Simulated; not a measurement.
# BrYO4Bi2Sb4Pd2Nd2, PBE: a self-consistent calculation at fixed positions

Program: an electronic-structure code (development build), plane waves with its own PAW datasets. The cell is a stack of two films. It was generated, and needn't be a real material.

## Input

Lengths are in Å, energies in eV and positions fractional. Keys for the starting density, mixing and convergence are left out.

```yaml
crystal:
  lattice:
    - [4.994714, -0.017261, -0.109312]
    - [-0.032827, 9.586256, -0.057685]
    - [-0.180416, -0.050061, 8.435622]
  atoms:
    - { symbol: Br, position: [0.838022, 0.538351, 0.236178] }
    - { symbol: "Y", position: [0.853596, 0.032439, 0.240706] }
    - { symbol: O, position: [0.558726, 0.871206, 0.112015] }
    - { symbol: O, position: [0.134349, 0.877947, 0.083796] }
    - { symbol: O, position: [0.626296, 0.170147, 0.111544] }
    - { symbol: O, position: [0.089618, 0.230373, 0.123171] }
    - { symbol: Bi, position: [0.397491, 0.792393, 0.261383] }
    - { symbol: Bi, position: [0.333624, 0.278793, 0.257816] }
    - { symbol: Sb, position: [0.625897, 0.572035, 0.555794] }
    - { symbol: Sb, position: [0.162485, 0.532105, 0.794938] }
    - { symbol: Pd, position: [0.65768, 0.025529, 0.54581] }
    - { symbol: Pd, position: [0.217334, 0.050121, 0.81412] }
    - { symbol: Nd, position: [0.674038, 0.335827, 0.794096] }
    - { symbol: Nd, position: [0.182572, 0.783782, 0.599376] }
    - { symbol: Sb, position: [0.638575, 0.69188, 0.797713] }
    - { symbol: Sb, position: [0.204982, 0.385865, 0.540526] }
kpoints:
  mp_grid: { grid: [4, 2, 2], shift: [0.0, 0.0, 0.5] }
magnetization:
  spin_polarized: false
scf:
  occupations: { method: fermi_dirac }
  lower_state_search: "off"
hamiltonian:
  pseudopotentials: { kind: paw }
  xc: pbe
basis:
  ecutwfc: 420
```

## Result

- Free energy: -88225.7767 eV per cell, -5514.1110 eV per atom (its zero depends on the PAW datasets)
- Energy extrapolated to zero smearing: -88225.1002 eV per cell
- Valence electrons: 196
- k-points at the start of the run: 8
- Spin: not polarised

Electrons near each atom are the smooth valence density's integral over a sphere (radii in Å: Br 1.40, Y 1.40, O 0.95, Bi 1.40, Sb 1.40, Pd 1.40, Nd 1.40). The spheres may overlap, only waves up to 11 Å⁻¹ are summed, and the values aren't ionic charges.

| Atom | Electrons |
|---|---|
| Br 1 | 6.03 |
| Y 2 | 9.04 |
| O 3 | 5.86 |
| O 4 | 5.50 |
| O 5 | 5.62 |
| O 6 | 5.90 |
| Bi 7 | 13.62 |
| Bi 8 | 13.67 |
| Sb 9 | 13.53 |
| Sb 10 | 13.40 |
| Pd 11 | 17.05 |
| Pd 12 | 16.88 |
| Nd 13 | 11.51 |
| Nd 14 | 11.64 |
| Sb 15 | 13.43 |
| Sb 16 | 13.34 |

Long-wave Fourier components of the smooth valence density, as its integral over the cell times exp(-iG·r), in electrons:

| h k l | d, Å | Re | Im |
|---|---|---|---|
| 0 1 0 | 9.586 | 3.96 | 3.00 |
| 0 0 1 | 8.429 | -17.1 | 16.8 |
| 0 1 -1 | 6.369 | 20.8 | 14.3 |
| 0 1 1 | 6.292 | 2.87 | -25.1 |
| 1 0 0 | 4.991 | -20.4 | -13.6 |
| 0 2 0 | 4.793 | 7.06 | -1.77 |
| 1 -1 0 | 4.440 | 2.68 | 10.6 |
| 1 1 0 | 4.414 | -6.53 | -7.42 |
| 1 0 -1 | 4.379 | 7.92 | -7.55 |
| 1 0 1 | 4.215 | 11.4 | -1.68 |
| 0 0 2 | 4.215 | -30.7 | -21.3 |
| 0 2 -1 | 4.188 | -31.3 | -26.2 |
| 0 2 1 | 4.145 | 2.57 | 21.4 |
| 1 -1 -1 | 3.983 | -13.1 | -16.5 |

This state isn't known to be the ground state.
